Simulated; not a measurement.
# CuAu, a composed functional: a self-consistent calculation at fixed positions

Program: an electronic-structure code (development build), plane waves with its own PAW datasets. The cell is a known structure type with other elements put in, at an estimated volume. It was generated, and needn't be a real material.

## Input

Lengths are in Å, energies in eV and positions fractional. Keys for the starting density, mixing and convergence are left out.

```yaml
crystal:
  lattice:
    - [3.165946, 0.0, 0.0]
    - [0.0, 3.165946, 0.0]
    - [0.0, 0.0, 3.165946]
  atoms:
    - { symbol: Cu, position: [0.0, 0.0, 0.0] }
    - { symbol: Au, position: [0.5, 0.5, 0.5] }
kpoints:
  mp_grid: { grid: [4, 4, 4], shift: [0, 0, 0] }
magnetization:
  spin_polarized: false
scf:
  occupations: { method: fermi_dirac }
hamiltonian:
  pseudopotentials: { kind: paw }
  xc:
    exchange: pbe
    correlation: pbe
    exx: { coeff: 0.152, omega: 0.294 }
basis:
  ecutwfc: 420
```

## Result

The hybrid ran on the mesh above. Its free energy and density were then corrected to a 6×6×6 mesh, by adding the change that a PBE run showed between the two meshes.

- Free energy: -19775.7058 eV per cell, -9887.8529 eV per atom (its zero depends on the PAW datasets)
- Valence electrons: 38
- k-points at the start of the run: 10
- Spin: not polarised

Electrons near each atom are the smooth valence density's integral over a sphere (radii in Å: Cu 1.40, Au 1.40). The spheres may overlap, only waves up to 11 Å⁻¹ are summed, and the values aren't ionic charges.

| Atom | Electrons |
|---|---|
| Cu 1 | 18.52 |
| Au 2 | 17.83 |

Long-wave Fourier components of the smooth valence density, as its integral over the cell times exp(-iG·r), in electrons:

| h k l | d, Å | Re | Im |
|---|---|---|---|
| 0 0 1 | 3.166 | 2.67 | 0.00 |
| 0 1 0 | 3.166 | 2.67 | 0.00 |
| 1 0 0 | 3.166 | 2.67 | 0.00 |
| 0 1 1 | 2.239 | 20.8 | 0.00 |
| 0 1 -1 | 2.239 | 20.8 | 0.00 |
| 1 0 1 | 2.239 | 20.8 | 0.00 |
| 1 0 -1 | 2.239 | 20.8 | 0.00 |
| 1 1 0 | 2.239 | 20.8 | 0.00 |
| 1 -1 0 | 2.239 | 20.8 | 0.00 |
| 1 1 1 | 1.828 | 4.63 | 0.00 |
| 1 1 -1 | 1.828 | 4.63 | 0.00 |
| 1 -1 1 | 1.828 | 4.63 | 0.00 |
| 1 -1 -1 | 1.828 | 4.63 | 0.00 |
| 0 0 2 | 1.583 | 13.6 | 0.00 |

This state isn't known to be the ground state.
